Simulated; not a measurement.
# Tl3Mg3As, PBE: a self-consistent calculation at fixed positions

Program: an electronic-structure code (development build), plane waves with its own PAW datasets. The cell is a known structure type with other elements put in, at an estimated volume. It was generated, and needn't be a real material.

## Input

Lengths are in Å, energies in eV and positions fractional. Keys for the starting density, mixing and convergence are left out.

```yaml
crystal:
  lattice:
    - [4.642052, 2.680086, 2.2243]
    - [-4.642052, 2.680086, 2.2243]
    - [0.0, -5.360182, 2.2243]
  atoms:
    - { symbol: Tl, position: [0.2052, 0.2052, 0.5896] }
    - { symbol: Tl, position: [0.5896, 0.2052, 0.2052] }
    - { symbol: Tl, position: [0.2052, 0.5896, 0.2052] }
    - { symbol: Mg, position: [0.6532, 0.6532, 0.0376] }
    - { symbol: Mg, position: [0.0376, 0.6532, 0.6532] }
    - { symbol: Mg, position: [0.6532, 0.0376, 0.6532] }
    - { symbol: As, position: [0.745, 0.745, 0.745] }
kpoints:
  mp_grid: { grid: [4, 4, 4], shift: [0.0, 0.0, 0.0] }
magnetization:
  spin_polarized: false
scf:
  occupations: { method: fermi_dirac }
  lower_state_search: "off"
hamiltonian:
  pseudopotentials: { kind: paw }
  xc: pbe
basis:
  ecutwfc: 420
```

## Result

- Free energy: -44956.5455 eV per cell, -6422.3636 eV per atom (its zero depends on the PAW datasets)
- Energy extrapolated to zero smearing: -44956.5060 eV per cell
- Valence electrons: 84
- k-points at the start of the run: 13
- Spin: not polarised

Electrons near each atom are the smooth valence density's integral over a sphere (radii in Å: Tl 1.40, Mg 1.40, As 1.40). The spheres may overlap, only waves up to 11 Å⁻¹ are summed, and the values aren't ionic charges.

| Atom | Electrons |
|---|---|
| Tl 1 | 11.30 |
| Tl 2 | 11.30 |
| Tl 3 | 11.30 |
| Mg 4 | 9.32 |
| Mg 5 | 9.32 |
| Mg 6 | 9.32 |
| As 7 | 14.66 |

Long-wave Fourier components of the smooth valence density, as its integral over the cell times exp(-iG·r), in electrons:

| h k l | d, Å | Re | Im |
|---|---|---|---|
| 0 0 1 | 5.135 | -4.82 | 10.8 |
| 0 1 0 | 5.135 | -4.82 | 10.8 |
| 1 0 0 | 5.135 | -4.82 | 10.8 |
| 0 1 -1 | 4.642 | 3.70 | 0.00 |
| 1 0 -1 | 4.642 | 3.70 | 0.00 |
| 1 -1 0 | 4.642 | 3.70 | 0.00 |
| 1 -1 1 | 3.443 | 3.44 | 15.8 |
| 1 -1 -1 | 3.443 | 3.44 | -15.8 |
| 1 1 -1 | 3.443 | 3.44 | 15.8 |
| 0 1 1 | 3.082 | -20.1 | 15.8 |
| 1 0 1 | 3.082 | -20.1 | 15.8 |
| 1 1 0 | 3.082 | -20.1 | 15.8 |
| 0 1 -2 | 2.766 | -0.35 | -5.85 |
| 1 0 -2 | 2.766 | -0.35 | -5.85 |

This state isn't known to be the ground state.
